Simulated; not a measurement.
# Yb2Tl2, HSE06: a self-consistent calculation at fixed positions

Program: an electronic-structure code (development build), plane waves with its own PAW datasets. The cell is strained, with displaced atoms. It was generated, and needn't be a real material.

## Input

Lengths are in Å, energies in eV and positions fractional. Keys for the starting density, mixing and convergence are left out.

```yaml
crystal:
  lattice:
    - [7.731017, 0.015771, -0.030696]
    - [0.007886, 3.920976, 0.001185]
    - [-0.015348, 0.001185, 3.842823]
  atoms:
    - { symbol: Yb, position: [0.254301, 0.509152, 0.476464] }
    - { symbol: Yb, position: [0.752206, 0.489955, 0.529276] }
    - { symbol: Tl, position: [0.001476, 0.020597, 0.974131] }
    - { symbol: Tl, position: [0.496367, 0.016034, 0.996367] }
kpoints:
  mp_grid: { grid: [1, 3, 3], shift: [0, 0, 0] }
magnetization:
  spin_polarized: false
scf:
  occupations: { method: gaussian, width: 0.0381 }
hamiltonian:
  pseudopotentials: { kind: paw }
  xc: hse06
basis:
  ecutwfc: 420
```

## Result

The hybrid ran on the mesh above. Its free energy and density were then corrected to a 3×5×5 mesh, by adding the change that a PBE run showed between the two meshes.

- Free energy: -50484.9132 eV per cell, -12621.2283 eV per atom (its zero depends on the PAW datasets)
- Valence electrons: 74
- k-points at the start of the run: 5
- Spin: not polarised

Electrons near each atom are the smooth valence density's integral over a sphere (radii in Å: Yb 1.40, Tl 1.40). The spheres may overlap, only waves up to 11 Å⁻¹ are summed, and the values aren't ionic charges.

| Atom | Electrons |
|---|---|
| Yb 1 | 22.07 |
| Yb 2 | 22.07 |
| Tl 3 | 11.35 |
| Tl 4 | 11.35 |

Long-wave Fourier components of the smooth valence density, as its integral over the cell times exp(-iG·r), in electrons:

| h k l | d, Å | Re | Im |
|---|---|---|---|
| 1 0 0 | 7.731 | -0.29 | -0.37 |
| 0 1 0 | 3.921 | -20.1 | -2.14 |
| 2 0 0 | 3.865 | -20.0 | 1.77 |
| 0 0 1 | 3.843 | -19.4 | 2.29 |
| 1 1 0 | 3.503 | 2.35 | -0.53 |
| 1 -1 0 | 3.491 | -1.92 | 0.02 |
| 1 0 -1 | 3.452 | 6.01 | -1.38 |
| 1 0 1 | 3.430 | -5.72 | 1.07 |
| 2 1 0 | 2.758 | 43.6 | -2.45 |
| 2 -1 0 | 2.747 | 43.5 | 0.23 |
| 0 1 1 | 2.745 | 43.5 | -0.76 |
| 0 1 -1 | 2.744 | 42.6 | -1.92 |
| 2 0 -1 | 2.736 | 43.0 | -1.68 |
| 2 0 1 | 2.714 | 42.9 | -0.50 |

This state isn't known to be the ground state.
